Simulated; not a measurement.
# F6Rb2Hf, PBE: a self-consistent calculation at fixed positions

Program: an electronic-structure code (development build), plane waves with its own PAW datasets. The cell is a known structure type with other elements put in, at an estimated volume. It was generated, and needn't be a real material.

## Input

Lengths are in Å, energies in eV and positions fractional. Keys for the starting density, mixing and convergence are left out.

```yaml
crystal:
  lattice:
    - [6.196049, 0.0, 0.0]
    - [-3.098024, 5.365939, 0.0]
    - [0.0, 0.0, 4.848207]
  atoms:
    - { symbol: F, position: [0.167, 0.833, 0.206] }
    - { symbol: F, position: [0.167, 0.334, 0.206] }
    - { symbol: F, position: [0.666, 0.833, 0.206] }
    - { symbol: F, position: [0.833, 0.167, 0.794] }
    - { symbol: F, position: [0.334, 0.167, 0.794] }
    - { symbol: F, position: [0.833, 0.666, 0.794] }
    - { symbol: Rb, position: [0.3333, 0.6667, 0.691] }
    - { symbol: Rb, position: [0.6667, 0.3333, 0.309] }
    - { symbol: Hf, position: [0.0, 0.0, 0.0] }
kpoints:
  mp_grid: { grid: [4, 4, 4], shift: [0.0, 0.0, 0.0] }
magnetization:
  spin_polarized: false
scf:
  occupations: { method: gaussian, width: 0.0171 }
  lower_state_search: "off"
hamiltonian:
  pseudopotentials: { kind: paw }
  xc: pbe
basis:
  ecutwfc: 420
```

## Result

- Free energy: -27120.0799 eV per cell, -3013.3422 eV per atom (its zero depends on the PAW datasets)
- Energy extrapolated to zero smearing: -27120.0799 eV per cell
- Valence electrons: 86
- k-points at the start of the run: 24
- Spin: not polarised

Electrons near each atom are the smooth valence density's integral over a sphere (radii in Å: F 0.96, Rb 1.40, Hf 1.40). The spheres may overlap, only waves up to 11 Å⁻¹ are summed, and the values aren't ionic charges.

| Atom | Electrons |
|---|---|
| F 1 | 6.72 |
| F 2 | 6.72 |
| F 3 | 6.72 |
| F 4 | 6.72 |
| F 5 | 6.72 |
| F 6 | 6.72 |
| Rb 7 | 7.45 |
| Rb 8 | 7.45 |
| Hf 9 | 24.26 |

Long-wave Fourier components of the smooth valence density, as its integral over the cell times exp(-iG·r), in electrons:

| h k l | d, Å | Re | Im |
|---|---|---|---|
| 0 1 0 | 5.366 | 21.8 | 0.00 |
| 1 0 0 | 5.366 | 21.8 | 0.00 |
| 1 -1 0 | 5.366 | 21.8 | 0.00 |
| 0 0 1 | 4.848 | 27.5 | 0.00 |
| 0 1 1 | 3.597 | 24.3 | 0.00 |
| 0 1 -1 | 3.597 | 20.8 | 0.00 |
| 1 0 1 | 3.597 | 20.8 | 0.00 |
| 1 0 -1 | 3.597 | 24.3 | 0.00 |
| 1 -1 1 | 3.597 | 24.3 | 0.00 |
| 1 -1 -1 | 3.597 | 20.8 | 0.00 |
| 1 1 0 | 3.098 | 15.0 | 0.00 |
| 1 -2 0 | 3.098 | 15.0 | 0.00 |
| 2 -1 0 | 3.098 | 15.0 | 0.00 |
| 0 2 0 | 2.683 | -3.08 | 0.00 |

This state isn't known to be the ground state.
